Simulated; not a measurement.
# Rh, r2SCAN: a self-consistent calculation at fixed positions

Program: an electronic-structure code (development build), plane waves with its own PAW datasets. The cell is a known structure type with other elements put in, then strained and with its atoms displaced. It was generated, and needn't be a real material.

## Input

Lengths are in Å, energies in eV and positions fractional. Keys for the starting density, mixing and convergence are left out.

```yaml
crystal:
  lattice:
    - [0.007028, 1.89142, 1.886703]
    - [1.899873, 0.000197, 1.893534]
    - [1.894732, 1.893109, 0.005338]
  atoms:
    - { symbol: Rh, position: [0.014784, 0.048821, 0.013436] }
kpoints:
  mp_grid: { grid: [8, 8, 8], shift: [0.0, 0.5, 0.0] }
magnetization:
  spin_polarized: false
scf:
  occupations: { method: gaussian, width: 0.0508 }
  lower_state_search: "off"
hamiltonian:
  pseudopotentials: { kind: paw }
  xc: r2scan
basis:
  ecutwfc: 500
```

## Result

- Free energy: -6415.2675 eV per cell, -6415.2675 eV per atom (its zero depends on the PAW datasets)
- Energy extrapolated to zero smearing: -6415.2661 eV per cell
- Valence electrons: 17
- k-points at the start of the run: 256
- Spin: not polarised

Electrons near each atom are the smooth valence density's integral over a sphere (radii in Å: Rh 1.40). The spheres may overlap, only waves up to 11 Å⁻¹ are summed, and the values aren't ionic charges.

| Atom | Electrons |
|---|---|
| Rh 1 | 16.50 |

Long-wave Fourier components of the smooth valence density, as its integral over the cell times exp(-iG·r), in electrons:

| h k l | d, Å | Re | Im |
|---|---|---|---|
| 1 1 1 | 2.188 | 6.70 | -3.52 |
| 0 1 0 | 2.188 | 7.19 | -2.28 |
| 0 0 1 | 2.180 | 7.50 | -0.64 |
| 1 0 0 | 2.178 | 7.48 | -0.70 |
| 0 1 1 | 1.894 | 5.63 | -2.32 |
| 1 0 1 | 1.892 | 5.98 | -1.07 |
| 1 1 0 | 1.887 | 5.58 | -2.35 |
| 1 2 1 | 1.341 | 1.94 | -1.97 |
| 1 1 2 | 1.339 | 2.33 | -1.49 |
| 1 -1 0 | 1.338 | 2.68 | 0.58 |
| 0 1 -1 | 1.337 | 2.67 | -0.60 |
| 2 1 1 | 1.336 | 2.30 | -1.49 |
| 1 0 -1 | 1.333 | 2.72 | -0.02 |
| 1 2 2 | 1.144 | 0.99 | -1.19 |

This state isn't known to be the ground state.
